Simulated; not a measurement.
# W7Te2Ni2, r2SCAN +U: a self-consistent calculation at fixed positions

Program: an electronic-structure code (development build), plane waves with its own PAW datasets. The cell is a known structure type with other elements put in, at an estimated volume. It was generated, and needn't be a real material.

## Input

Lengths are in Å, energies in eV and positions fractional. Keys for the starting density, mixing and convergence are left out.

```yaml
crystal:
  lattice:
    - [0.0, 3.452006, 0.0]
    - [6.901404, -1.726003, 4.24451]
    - [6.901404, 1.726003, -4.24451]
  atoms:
    - { symbol: W, position: [0.3195, 0.8195, 0.1805] }
    - { symbol: W, position: [0.94043, 0.12545, 0.24459] }
    - { symbol: W, position: [0.94043, 0.75541, 0.87455] }
    - { symbol: W, position: [0.58675, 0.73215, 0.55865] }
    - { symbol: W, position: [0.58675, 0.44135, 0.26785] }
    - { symbol: W, position: [0.73555, 0.10356, 0.63246] }
    - { symbol: W, position: [0.73555, 0.36754, 0.89644] }
    - { symbol: Te, position: [0.0836, 0.0836, 0.9164] }
    - { symbol: Te, position: [0.9824, 0.4824, 0.5176] }
    - { symbol: Ni, position: [0.2472, 0.985, 0.4906] }
    - { symbol: Ni, position: [0.2472, 0.5094, 0.015] }
kpoints:
  mp_grid: { grid: [6, 3, 3], shift: [0.0, 0.5, 0.5] }
magnetization:
  spin_polarized: false
scf:
  occupations: { method: fermi_dirac, width: 0.0745 }
  lower_state_search: "off"
hamiltonian:
  pseudopotentials: { kind: paw }
  xc: r2scan
  hubbard:
    projectors: all-electron-ortho-atomic
    sites: [{ species: Te, l: p, u_eff: 5.42 }]
basis:
  ecutwfc: 500
```

## Result

- Free energy: -98443.7773 eV per cell, -8949.4343 eV per atom (its zero depends on the PAW datasets)
- Energy extrapolated to zero smearing: -98443.6464 eV per cell
- Valence electrons: 166
- k-points at the start of the run: 20
- Spin: not polarised

Electrons near each atom are the smooth valence density's integral over a sphere (radii in Å: W 1.40, Te 1.40, Ni 1.38). The spheres may overlap, only waves up to 11 Å⁻¹ are summed, and the values aren't ionic charges.

| Atom | Electrons |
|---|---|
| W 1 | 12.03 |
| W 2 | 12.17 |
| W 3 | 12.17 |
| W 4 | 12.16 |
| W 5 | 12.16 |
| W 6 | 12.27 |
| W 7 | 12.27 |
| Te 8 | 14.52 |
| Te 9 | 14.52 |
| Ni 10 | 18.20 |
| Ni 11 | 18.20 |

Eigenvalues of the Hubbard occupation matrices (for one spin):

- Te 8 5p: 0.72 0.72 0.73
- Te 9 5p: 0.71 0.74 0.74

Long-wave Fourier components of the smooth valence density, as its integral over the cell times exp(-iG·r), in electrons:

| h k l | d, Å | Re | Im |
|---|---|---|---|
| 0 1 0 | 7.231 | 1.06 | -0.14 |
| 0 0 1 | 7.231 | 1.06 | 0.14 |
| 0 1 1 | 6.901 | -18.2 | 0.00 |
| 0 1 -1 | 4.245 | -15.8 | -8.79 |
| 0 2 1 | 4.045 | -0.44 | -5.97 |
| 0 1 2 | 4.045 | -0.44 | 5.97 |
| 0 2 0 | 3.615 | 30.1 | -3.17 |
| 0 0 2 | 3.615 | 30.1 | 3.17 |
| 0 2 2 | 3.451 | 24.8 | 0.00 |
| 1 0 1 | 3.349 | -4.92 | 0.00 |
| 1 -1 0 | 3.349 | -4.92 | 0.00 |
| 1 -1 1 | 3.198 | 15.3 | 9.58 |
| 1 0 0 | 3.198 | 15.3 | -9.57 |
| 1 1 1 | 2.901 | 7.73 | 9.90 |

This state isn't known to be the ground state.
